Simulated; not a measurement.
# Li3LaBi2Ca2H2Br2, a composed functional: a self-consistent calculation at fixed positions

Program: an electronic-structure code (development build), plane waves with its own PAW datasets. The cell is a stack of two films. It was generated, and needn't be a real material.

## Input

Lengths are in Å, energies in eV and positions fractional. Keys for the starting density, mixing and convergence are left out.

```yaml
crystal:
  lattice:
    - [8.340929, -0.060812, 0.034816]
    - [-0.586888, -4.319425, -0.003176]
    - [0.034379, 0.001184, 8.593071]
  atoms:
    - { symbol: Li, position: [0.358752, 0.962255, 0.370911] }
    - { symbol: Li, position: [0.072971, 0.302924, 0.383355] }
    - { symbol: Li, position: [0.340919, 0.397116, 0.159011] }
    - { symbol: La, position: [0.696427, 0.616467, 0.391498] }
    - { symbol: Bi, position: [0.070862, 0.75985, 0.195609] }
    - { symbol: Bi, position: [0.586339, 0.077467, 0.085834] }
    - { symbol: Ca, position: [0.410846, 0.869328, 0.657927] }
    - { symbol: Ca, position: [0.129209, 0.376504, 0.846054] }
    - { symbol: H, position: [0.264186, 0.298825, 0.636161] }
    - { symbol: H, position: [0.258157, 0.860506, 0.848459] }
    - { symbol: Br, position: [0.937573, 0.83008, 0.677757] }
    - { symbol: Br, position: [0.585562, 0.333665, 0.848805] }
kpoints:
  mp_grid: { grid: [2, 4, 2], shift: [0.0, 0.0, 0.0] }
magnetization:
  spin_polarized: false
scf:
  occupations: { method: fermi_dirac }
  lower_state_search: "off"
hamiltonian:
  pseudopotentials: { kind: paw }
  xc: { exchange: { b88: 0.54, rpw86: 0.46 }, correlation: pbe }
basis:
  ecutwfc: 420
```

## Result

- Free energy: -41128.5391 eV per cell, -3427.3783 eV per atom (its zero depends on the PAW datasets)
- Energy extrapolated to zero smearing: -41128.4454 eV per cell
- Valence electrons: 86
- k-points at the start of the run: 12
- Spin: not polarised

Electrons near each atom are the smooth valence density's integral over a sphere (radii in Å: Li 1.40, La 1.40, Bi 1.40, Ca 1.40, H 0.66, Br 1.40). The spheres may overlap, only waves up to 11 Å⁻¹ are summed, and the values aren't ionic charges.

| Atom | Electrons |
|---|---|
| Li 1 | 2.67 |
| Li 2 | 2.61 |
| Li 3 | 2.65 |
| La 4 | 8.13 |
| Bi 5 | 12.93 |
| Bi 6 | 13.06 |
| Ca 7 | 8.49 |
| Ca 8 | 8.38 |
| H 9 | 0.64 |
| H 10 | 0.67 |
| Br 11 | 6.08 |
| Br 12 | 6.30 |

Long-wave Fourier components of the smooth valence density, as its integral over the cell times exp(-iG·r), in electrons:

| h k l | d, Å | Re | Im |
|---|---|---|---|
| 0 0 1 | 8.593 | 7.66 | -4.91 |
| 1 0 0 | 8.273 | -4.32 | -3.34 |
| 1 0 1 | 5.984 | 2.41 | -4.54 |
| 1 0 -1 | 5.936 | -7.53 | 1.86 |
| 0 1 0 | 4.324 | 5.31 | 7.48 |
| 0 0 2 | 4.296 | -13.2 | -6.97 |
| 2 0 0 | 4.136 | 12.8 | -19.9 |
| 1 -1 0 | 4.050 | -11.6 | -9.24 |
| 0 1 -1 | 3.863 | -4.32 | -9.29 |
| 0 1 1 | 3.862 | 9.18 | -12.7 |
| 1 0 2 | 3.825 | -13.1 | 14.2 |
| 1 0 -2 | 3.800 | -9.31 | 4.80 |
| 2 0 1 | 3.739 | -5.18 | -17.2 |
| 2 0 -1 | 3.715 | 17.2 | -15.9 |

This state isn't known to be the ground state.
